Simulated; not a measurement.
# Cd2Ba4, r2SCAN: a self-consistent calculation at fixed positions

Program: an electronic-structure code (development build), plane waves with its own PAW datasets. The cell is strained, with displaced atoms. It was generated, and needn't be a real material.

## Input

Lengths are in Å, energies in eV and positions fractional. Keys for the starting density, mixing and convergence are left out.

```yaml
crystal:
  lattice:
    - [-0.18092, 8.855245, 0.035866]
    - [4.368084, -0.09046, 0.027752]
    - [2.089441, 2.136678, -7.931528]
  atoms:
    - { symbol: Cd, position: [0.997965, 0.994106, 0.005181] }
    - { symbol: Cd, position: [0.505917, 0.020783, 0.998159] }
    - { symbol: Ba, position: [0.168749, 0.328743, 0.274671] }
    - { symbol: Ba, position: [0.680254, 0.37549, 0.254782] }
    - { symbol: Ba, position: [0.322537, 0.628545, 0.735756] }
    - { symbol: Ba, position: [0.81367, 0.614494, 0.747471] }
kpoints:
  mp_grid: { grid: [2, 4, 3], shift: [0.5, 0.5, 0.5] }
magnetization:
  spin_polarized: false
scf:
  occupations: { method: cold, width: 0.0164 }
  lower_state_search: "off"
hamiltonian:
  pseudopotentials: { kind: paw }
  xc: r2scan
basis:
  ecutwfc: 500
```

## Result

- Free energy: -40395.7214 eV per cell, -6732.6202 eV per atom (its zero depends on the PAW datasets)
- Energy extrapolated to zero smearing: -40395.7211 eV per cell
- Valence electrons: 80
- k-points at the start of the run: 12
- Spin: not polarised

Electrons near each atom are the smooth valence density's integral over a sphere (radii in Å: Cd 1.40, Ba 1.40). The spheres may overlap, only waves up to 11 Å⁻¹ are summed, and the values aren't ionic charges.

| Atom | Electrons |
|---|---|
| Cd 1 | 18.69 |
| Cd 2 | 18.69 |
| Ba 3 | 7.31 |
| Ba 4 | 7.32 |
| Ba 5 | 7.31 |
| Ba 6 | 7.32 |

Long-wave Fourier components of the smooth valence density, as its integral over the cell times exp(-iG·r), in electrons:

| h k l | d, Å | Re | Im |
|---|---|---|---|
| 1 0 0 | 8.544 | 0.13 | 1.44 |
| 0 0 1 | 7.954 | 35.3 | -0.33 |
| 1 0 1 | 6.766 | -0.10 | 0.61 |
| 1 0 -1 | 5.187 | -0.29 | 3.46 |
| 2 0 0 | 4.272 | 18.9 | -1.42 |
| 2 0 1 | 4.254 | 16.4 | -1.56 |
| 0 1 0 | 4.223 | 18.0 | -2.61 |
| 0 1 1 | 4.196 | 17.3 | -2.81 |
| 1 0 2 | 4.029 | 0.40 | -0.20 |
| 0 0 2 | 3.977 | 11.6 | 0.12 |
| 1 -1 0 | 3.953 | 0.90 | -2.40 |
| 1 1 1 | 3.817 | -0.61 | 3.09 |
| 1 -1 -1 | 3.717 | 0.27 | -0.87 |
| 1 1 0 | 3.638 | 0.16 | 1.06 |

This state isn't known to be the ground state.
